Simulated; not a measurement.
# Cr2O4, r2SCAN: a self-consistent calculation at fixed positions

Program: an electronic-structure code (development build), plane waves with its own PAW datasets. The cell is a known structure type with other elements put in, at an estimated volume. It was generated, and needn't be a real material.

## Input

Lengths are in Å, energies in eV and positions fractional. Keys for the starting density, mixing and convergence are left out.

```yaml
crystal:
  lattice:
    - [4.48098645, 0.0, 0.0]
    - [0.0, 4.48098645, 0.0]
    - [0.0, 0.0, 2.94558396]
  atoms:
    - { symbol: Cr, position: [0.0, 0.0, 0.0], spin: 2.0 }
    - { symbol: Cr, position: [0.5, 0.5, 0.5], spin: 2.0 }
    - { symbol: O, position: [0.304, 0.304, 0.0] }
    - { symbol: O, position: [0.696, 0.696, 0.0] }
    - { symbol: O, position: [0.804, 0.196, 0.5] }
    - { symbol: O, position: [0.196, 0.804, 0.5] }
kpoints:
  mp_grid: { grid: [4, 4, 6], shift: [0.5, 0.5, 0.5] }
magnetization:
  spin_polarized: true
scf:
  occupations: { method: fermi_dirac, width: 0.0582 }
hamiltonian:
  pseudopotentials: { kind: paw }
  xc: r2scan
basis:
  ecutwfc: 500
```

## Result

- Free energy: -9042.3856 eV per cell, -1507.0643 eV per atom (its zero depends on the PAW datasets)
- Energy extrapolated to zero smearing: -9042.3788 eV per cell
- Valence electrons: 52
- k-points at the start of the run: 9
- Spin: collinear
- Total spin moment of the cell: about 4.0 μB

Electrons near each atom are the smooth valence density's integral over a sphere (radii in Å: Cr 1.40, O 0.95). The spheres may overlap, only waves up to 11 Å⁻¹ are summed, and the values aren't ionic charges. The spin moments are the program's own, from other spheres that don't overlap.

| Atom | Electrons | Spin moment, μB |
|---|---|---|
| Cr 1 | 14.42 | 1.90 |
| Cr 2 | 14.42 | 1.90 |
| O 3 | 5.74 | -0.14 |
| O 4 | 5.74 | -0.14 |
| O 5 | 5.74 | -0.14 |
| O 6 | 5.74 | -0.14 |

Long-wave Fourier components of the smooth valence density, as its integral over the cell times exp(-iG·r), in electrons:

| h k l | d, Å | Re | Im |
|---|---|---|---|
| 1 1 0 | 3.168 | 21.0 | 0.00 |
| 1 -1 0 | 3.168 | 21.0 | 0.00 |
| 0 1 1 | 2.461 | 10.8 | 0.00 |
| 0 1 -1 | 2.461 | 10.8 | 0.00 |
| 1 0 1 | 2.461 | 10.8 | 0.00 |
| 1 0 -1 | 2.461 | 10.8 | 0.00 |
| 0 2 0 | 2.240 | 3.92 | 0.00 |
| 2 0 0 | 2.240 | 3.92 | 0.00 |
| 1 1 1 | 2.157 | -11.9 | 0.00 |
| 1 1 -1 | 2.157 | -11.9 | 0.00 |
| 1 -1 1 | 2.157 | 11.9 | 0.00 |
| 1 -1 -1 | 2.157 | 11.9 | 0.00 |
| 1 2 0 | 2.004 | 7.23 | 0.00 |
| 1 -2 0 | 2.004 | -7.23 | 0.00 |

This state isn't known to be the ground state.
